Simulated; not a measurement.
# DyF3Cs, PBE +U with spin-orbit coupling: a self-consistent calculation at fixed positions

Program: an electronic-structure code (development build), plane waves with its own PAW datasets. The cell is a known structure type with other elements put in, at an estimated volume, with no exact symmetry. It was generated, and needn't be a real material.

## Input

Lengths are in Å, energies in eV and positions fractional. Keys for the starting density, mixing and convergence are left out.

```yaml
crystal:
  lattice:
    - [4.86207051, 0.0, 0.0]
    - [0.0, 4.86207051, 0.0]
    - [0.0, 0.0, 4.86207051]
  atoms:
    - { symbol: Dy, position: [0.002541047, 0.989369745, 0.998076922] }
    - { symbol: F, position: [0.505968581, 0.981531961, 0.004554136] }
    - { symbol: F, position: [0.999909467, 0.478638999, 0.994987491] }
    - { symbol: F, position: [0.989173019, 0.965262526, 0.50612276] }
    - { symbol: Cs, position: [0.490879763, 0.495336138, 0.505359018] }
kpoints:
  mp_grid: { grid: [4, 4, 4], shift: [0.0, 0.0, 0.0] }
magnetization:
  noncollinear: true
  spin_orbit: true
scf:
  occupations: { method: fermi_dirac, width: 0.0792 }
hamiltonian:
  pseudopotentials: { kind: paw_fr }
  xc: pbe
  hubbard:
    projectors: all-electron-ortho-atomic
    sites: [{ species: Dy, l: f, u_eff: 4.48 }]
basis:
  ecutwfc: 420
```

## Result

- Free energy: -18722.2181 eV per cell, -3744.4436 eV per atom (its zero depends on the PAW datasets)
- Energy extrapolated to zero smearing: -18722.2129 eV per cell
- Valence electrons: 50
- k-points at the start of the run: 36
- Spin: spinor wavefunctions, with every site's spin moment under 0.01 μB

Electrons near each atom are the smooth valence density's integral over a sphere (radii in Å: Dy 1.40, F 0.96, Cs 1.40). The spheres may overlap, only waves up to 11 Å⁻¹ are summed, and the values aren't ionic charges.

| Atom | Electrons |
|---|---|
| Dy 1 | 17.94 |
| F 2 | 6.68 |
| F 3 | 6.68 |
| F 4 | 6.68 |
| Cs 5 | 6.68 |

Eigenvalues of the Hubbard occupation matrices (spin and orbital together):

- Dy 1 4f: 0.00 0.00 0.00 0.00 0.99 0.99 0.99 0.99 1.00 1.00 1.00 1.00 1.00 1.00

Long-wave Fourier components of the smooth valence density, as its integral over the cell times exp(-iG·r), in electrons:

| h k l | d, Å | Re | Im |
|---|---|---|---|
| 0 0 1 | 4.862 | 17.2 | 0.66 |
| 0 1 0 | 4.862 | 17.0 | 2.23 |
| 1 0 0 | 4.862 | 17.2 | 0.12 |
| 0 1 1 | 3.438 | 12.0 | -0.44 |
| 0 1 -1 | 3.438 | 12.0 | -0.26 |
| 1 0 1 | 3.438 | 11.9 | 0.44 |
| 1 0 -1 | 3.438 | 11.9 | -0.81 |
| 1 1 0 | 3.438 | 11.7 | 1.46 |
| 1 -1 0 | 3.438 | 11.9 | -0.24 |
| 1 1 1 | 2.807 | -6.11 | -1.84 |
| 1 1 -1 | 2.807 | -5.98 | -2.67 |
| 1 -1 1 | 2.807 | -6.15 | 1.66 |
| 1 -1 -1 | 2.807 | -6.23 | 0.82 |
| 0 0 2 | 2.431 | 27.1 | -0.20 |

A later search on this cell and these settings reached a lower state, so the state above isn't the ground state. An open f shell has many self-consistent states, and a run often ends in a higher one.
